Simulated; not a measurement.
# Pt3Ni, PBE: a self-consistent calculation at fixed positions

Program: an electronic-structure code (development build), plane waves with its own PAW datasets. The cell is a known structure type with other elements put in, at an estimated volume. It was generated, and needn't be a real material.

## Input

Lengths are in Å, energies in eV and positions fractional. Keys for the starting density, mixing and convergence are left out.

```yaml
crystal:
  lattice:
    - [3.777021, 0.0, 0.0]
    - [0.0, 3.777021, 0.0]
    - [0.0, 0.0, 3.777021]
  atoms:
    - { symbol: Pt, position: [0.0, 0.5, 0.5] }
    - { symbol: Pt, position: [0.5, 0.0, 0.5] }
    - { symbol: Pt, position: [0.5, 0.5, 0.0] }
    - { symbol: Ni, position: [0.0, 0.0, 0.0] }
kpoints:
  mp_grid: { grid: [5, 5, 5], shift: [0.0, 0.0, 0.0] }
magnetization:
  spin_polarized: false
scf:
  occupations: { method: fermi_dirac, width: 0.0137 }
  lower_state_search: "off"
hamiltonian:
  pseudopotentials: { kind: paw }
  xc: pbe
basis:
  ecutwfc: 420
```

## Result

- Free energy: -43408.6284 eV per cell, -10852.1571 eV per atom (its zero depends on the PAW datasets)
- Energy extrapolated to zero smearing: -43408.6253 eV per cell
- Valence electrons: 72
- k-points at the start of the run: 10
- Spin: not polarised

Electrons near each atom are the smooth valence density's integral over a sphere (radii in Å: Pt 1.40, Ni 1.38). The spheres may overlap, only waves up to 11 Å⁻¹ are summed, and the values aren't ionic charges.

| Atom | Electrons |
|---|---|
| Pt 1 | 17.29 |
| Pt 2 | 17.29 |
| Pt 3 | 17.29 |
| Ni 4 | 17.86 |

Long-wave Fourier components of the smooth valence density, as its integral over the cell times exp(-iG·r), in electrons:

| h k l | d, Å | Re | Im |
|---|---|---|---|
| 0 0 1 | 3.777 | 2.04 | 0.00 |
| 0 1 0 | 3.777 | 2.04 | 0.00 |
| 1 0 0 | 3.777 | 2.04 | 0.00 |
| 0 1 1 | 2.671 | 3.18 | 0.00 |
| 0 1 -1 | 2.671 | 3.18 | 0.00 |
| 1 0 1 | 2.671 | 3.18 | 0.00 |
| 1 0 -1 | 2.671 | 3.18 | 0.00 |
| 1 1 0 | 2.671 | 3.18 | 0.00 |
| 1 -1 0 | 2.671 | 3.18 | 0.00 |
| 1 1 1 | 2.181 | 33.2 | 0.00 |
| 1 1 -1 | 2.181 | 33.2 | 0.00 |
| 1 -1 1 | 2.181 | 33.2 | 0.00 |
| 1 -1 -1 | 2.181 | 33.2 | 0.00 |
| 0 0 2 | 1.889 | 27.1 | 0.00 |

This state isn't known to be the ground state.
